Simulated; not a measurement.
# Ag5S4PBr2, r2SCAN: a self-consistent calculation at fixed positions

Program: an electronic-structure code (development build), plane waves with its own PAW datasets. The cell is a known structure type with other elements put in, then strained and with its atoms displaced. It was generated, and needn't be a real material.

## Input

Lengths are in Å, energies in eV and positions fractional. Keys for the starting density, mixing and convergence are left out.

```yaml
crystal:
  lattice:
    - [-7.858857, 0.147371, 0.051466]
    - [-0.04358, -0.032135, 6.518217]
    - [-0.132418, 5.863124, 3.230621]
  atoms:
    - { symbol: Ag, position: [0.483345, 0.438171, 0.961965] }
    - { symbol: Ag, position: [0.738017, 0.703734, 0.423021] }
    - { symbol: Ag, position: [0.190237, 0.081731, 0.57733] }
    - { symbol: Ag, position: [0.231528, 0.696086, 0.35123] }
    - { symbol: Ag, position: [0.768232, 0.09085, 0.610608] }
    - { symbol: S, position: [0.969118, 0.384951, 0.722518] }
    - { symbol: S, position: [0.972398, 0.120187, 0.310116] }
    - { symbol: P, position: [0.0284, 0.452671, 0.994071] }
    - { symbol: S, position: [0.239789, 0.642869, 0.969071] }
    - { symbol: S, position: [0.774769, 0.678249, 0.970819] }
    - { symbol: Br, position: [0.532632, 0.92689, 0.306394] }
    - { symbol: Br, position: [0.481956, 0.264424, 0.662606] }
kpoints:
  mp_grid: { grid: [3, 3, 3], shift: [0.0, 0.5, 0.0] }
magnetization:
  spin_polarized: false
scf:
  occupations: { method: fermi_dirac }
  lower_state_search: "off"
hamiltonian:
  pseudopotentials: { kind: paw }
  xc: r2scan
basis:
  ecutwfc: 500
```

## Result

- Free energy: -47988.2354 eV per cell, -3999.0196 eV per atom (its zero depends on the PAW datasets)
- Energy extrapolated to zero smearing: -47988.2349 eV per cell
- Valence electrons: 138
- k-points at the start of the run: 14
- Spin: not polarised

Electrons near each atom are the smooth valence density's integral over a sphere (radii in Å: Ag 1.40, S 1.32, P 1.39, Br 1.40). The spheres may overlap, only waves up to 11 Å⁻¹ are summed, and the values aren't ionic charges.

| Atom | Electrons |
|---|---|
| Ag 1 | 17.97 |
| Ag 2 | 18.29 |
| Ag 3 | 17.91 |
| Ag 4 | 17.80 |
| Ag 5 | 18.00 |
| S 6 | 5.30 |
| S 7 | 5.35 |
| P 8 | 4.87 |
| S 9 | 5.50 |
| S 10 | 5.15 |
| Br 11 | 6.57 |
| Br 12 | 6.12 |

Long-wave Fourier components of the smooth valence density, as its integral over the cell times exp(-iG·r), in electrons:

| h k l | d, Å | Re | Im |
|---|---|---|---|
| 1 0 0 | 7.854 | -4.82 | 1.16 |
| 0 0 1 | 5.876 | -30.6 | 3.02 |
| 0 1 0 | 5.724 | -1.31 | 5.73 |
| 0 1 1 | 5.675 | -4.82 | 1.07 |
| 1 0 1 | 4.792 | -22.7 | -6.10 |
| 1 1 1 | 4.667 | 5.42 | 15.5 |
| 1 -1 0 | 4.640 | 13.9 | 5.10 |
| 1 0 -1 | 4.622 | -9.13 | -6.29 |
| 1 1 0 | 4.612 | 13.3 | 4.50 |
| 1 -1 -1 | 4.536 | -2.96 | -12.6 |
| 2 0 0 | 3.927 | -29.7 | -7.57 |
| 0 1 -1 | 3.373 | -60.9 | -12.8 |
| 0 1 2 | 3.342 | -48.0 | -29.0 |
| 2 0 1 | 3.323 | 39.0 | 17.6 |

This state isn't known to be the ground state.
